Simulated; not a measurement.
# K2OsCl6, PBE: a self-consistent calculation at fixed positions

Program: an electronic-structure code (development build), plane waves with its own PAW datasets. The cell is strained, with displaced atoms. It was generated, and needn't be a real material.

## Input

Lengths are in Å, energies in eV and positions fractional. Keys for the starting density, mixing and convergence are left out.

```yaml
crystal:
  lattice:
    - [0.167417, 4.876412, 5.040858]
    - [4.863662, 0.330416, 4.877859]
    - [4.999753, 4.849505, 0.194324]
  atoms:
    - { symbol: K, position: [0.22764, 0.210896, 0.223046] }
    - { symbol: K, position: [0.712317, 0.756514, 0.792767] }
    - { symbol: Os, position: [0.019797, 0.002865, 0.966652] }
    - { symbol: Cl, position: [0.784112, 0.262949, 0.218885] }
    - { symbol: Cl, position: [0.242523, 0.679087, 0.298064] }
    - { symbol: Cl, position: [0.206362, 0.780186, 0.781709] }
    - { symbol: Cl, position: [0.75551, 0.257434, 0.742598] }
    - { symbol: Cl, position: [0.256019, 0.195729, 0.800763] }
    - { symbol: Cl, position: [0.73013, 0.787202, 0.250581] }
kpoints:
  mp_grid: { grid: [3, 4, 3], shift: [0.5, 0.0, 0.5] }
magnetization:
  spin_polarized: false
scf:
  occupations: { method: fermi_dirac }
  lower_state_search: "off"
hamiltonian:
  pseudopotentials: { kind: paw }
  xc: pbe
basis:
  ecutwfc: 420
```

## Result

- Free energy: -20945.0742 eV per cell, -2327.2305 eV per atom (its zero depends on the PAW datasets)
- Energy extrapolated to zero smearing: -20944.9242 eV per cell
- Valence electrons: 76
- k-points at the start of the run: 19
- Spin: not polarised

Electrons near each atom are the smooth valence density's integral over a sphere (radii in Å: K 1.40, Os 1.40, Cl 1.28). The spheres may overlap, only waves up to 11 Å⁻¹ are summed, and the values aren't ionic charges.

| Atom | Electrons |
|---|---|
| K 1 | 7.84 |
| K 2 | 7.83 |
| Os 3 | 15.31 |
| Cl 4 | 6.24 |
| Cl 5 | 6.17 |
| Cl 6 | 6.64 |
| Cl 7 | 6.27 |
| Cl 8 | 6.43 |
| Cl 9 | 6.21 |

Long-wave Fourier components of the smooth valence density, as the integral over the cell of the density times exp(-iG·r), in electrons:

| h k l | d, Å | Re | Im |
|---|---|---|---|
| 1 1 1 | 5.812 | 10.9 | -0.25 |
| 1 0 0 | 5.546 | 14.7 | -1.58 |
| 0 0 1 | 5.505 | 18.0 | 2.25 |
| 0 1 0 | 5.295 | 16.1 | -0.48 |
| 1 1 0 | 4.852 | 9.45 | -5.76 |
| 0 1 1 | 4.841 | 10.5 | 2.75 |
| 1 0 1 | 4.681 | 9.33 | -0.41 |
| 2 1 1 | 3.502 | 11.6 | 2.82 |
| 1 1 2 | 3.477 | 10.9 | 4.19 |
| 1 2 1 | 3.432 | 11.1 | 8.12 |
| 1 0 -1 | 3.422 | 12.4 | -1.63 |
| 1 -1 0 | 3.263 | 12.5 | 0.06 |
| 0 1 -1 | 3.250 | 14.0 | -5.46 |
| 2 2 1 | 2.999 | 12.0 | 2.32 |

This state isn't known to be the ground state.
